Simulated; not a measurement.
# CdTlSe2, PBE: a self-consistent calculation at fixed positions

Program: an electronic-structure code (development build), plane waves with its own PAW datasets. The cell is a known structure type with other elements put in, then strained and with its atoms displaced. It was generated, and needn't be a real material.

## Input

Lengths are in Å, energies in eV and positions fractional. Keys for the starting density, mixing and convergence are left out.

```yaml
crystal:
  lattice:
    - [1.925585, 3.329033, 0.001048]
    - [-1.903665, 3.316377, -0.003681]
    - [0.008836, -0.00284, 7.246843]
  atoms:
    - { symbol: Cd, position: [0.984853, 0.00479, 0.015241] }
    - { symbol: Tl, position: [0.969016, 0.043883, 0.506417] }
    - { symbol: Se, position: [0.384621, 0.29863, 0.240369] }
    - { symbol: Se, position: [0.648746, 0.693986, 0.757526] }
kpoints:
  mp_grid: { grid: [5, 5, 3], shift: [0.5, 0.5, 0.5] }
magnetization:
  spin_polarized: false
scf:
  occupations: { method: gaussian, width: 0.034 }
  lower_state_search: "off"
hamiltonian:
  pseudopotentials: { kind: paw }
  xc: pbe
basis:
  ecutwfc: 420
```

## Result

- Free energy: -30637.5677 eV per cell, -7659.3919 eV per atom (its zero depends on the PAW datasets)
- Energy extrapolated to zero smearing: -30637.5673 eV per cell
- Valence electrons: 65
- k-points at the start of the run: 38
- Spin: not polarised

Electrons near each atom are the smooth valence density's integral over a sphere (radii in Å: Cd 1.40, Tl 1.40, Se 1.40). The spheres may overlap, only waves up to 11 Å⁻¹ are summed, and the values aren't ionic charges.

| Atom | Electrons |
|---|---|
| Cd 1 | 18.68 |
| Tl 2 | 11.28 |
| Se 3 | 15.07 |
| Se 4 | 15.00 |

Long-wave Fourier components of the smooth valence density, as its integral over the cell times exp(-iG·r), in electrons:

| h k l | d, Å | Re | Im |
|---|---|---|---|
| 0 0 1 | 7.247 | 8.54 | -1.29 |
| 0 0 2 | 3.623 | -1.34 | -3.84 |
| 1 0 0 | 3.327 | 6.18 | 4.46 |
| 1 1 0 | 3.323 | 10.8 | 1.22 |
| 0 1 0 | 3.308 | 14.2 | -2.66 |
| 1 0 1 | 3.026 | -10.2 | 0.61 |
| 1 0 -1 | 3.022 | 21.7 | -0.76 |
| 1 1 -1 | 3.021 | -13.3 | 4.20 |
| 1 1 1 | 3.019 | 25.1 | -0.96 |
| 0 1 -1 | 3.012 | 26.9 | 2.83 |
| 0 1 1 | 3.007 | -14.2 | -0.19 |
| 1 0 2 | 2.453 | 27.9 | -1.48 |
| 1 1 -2 | 2.450 | 23.6 | 2.23 |
| 1 0 -2 | 2.449 | 30.1 | 3.07 |

This state isn't known to be the ground state.
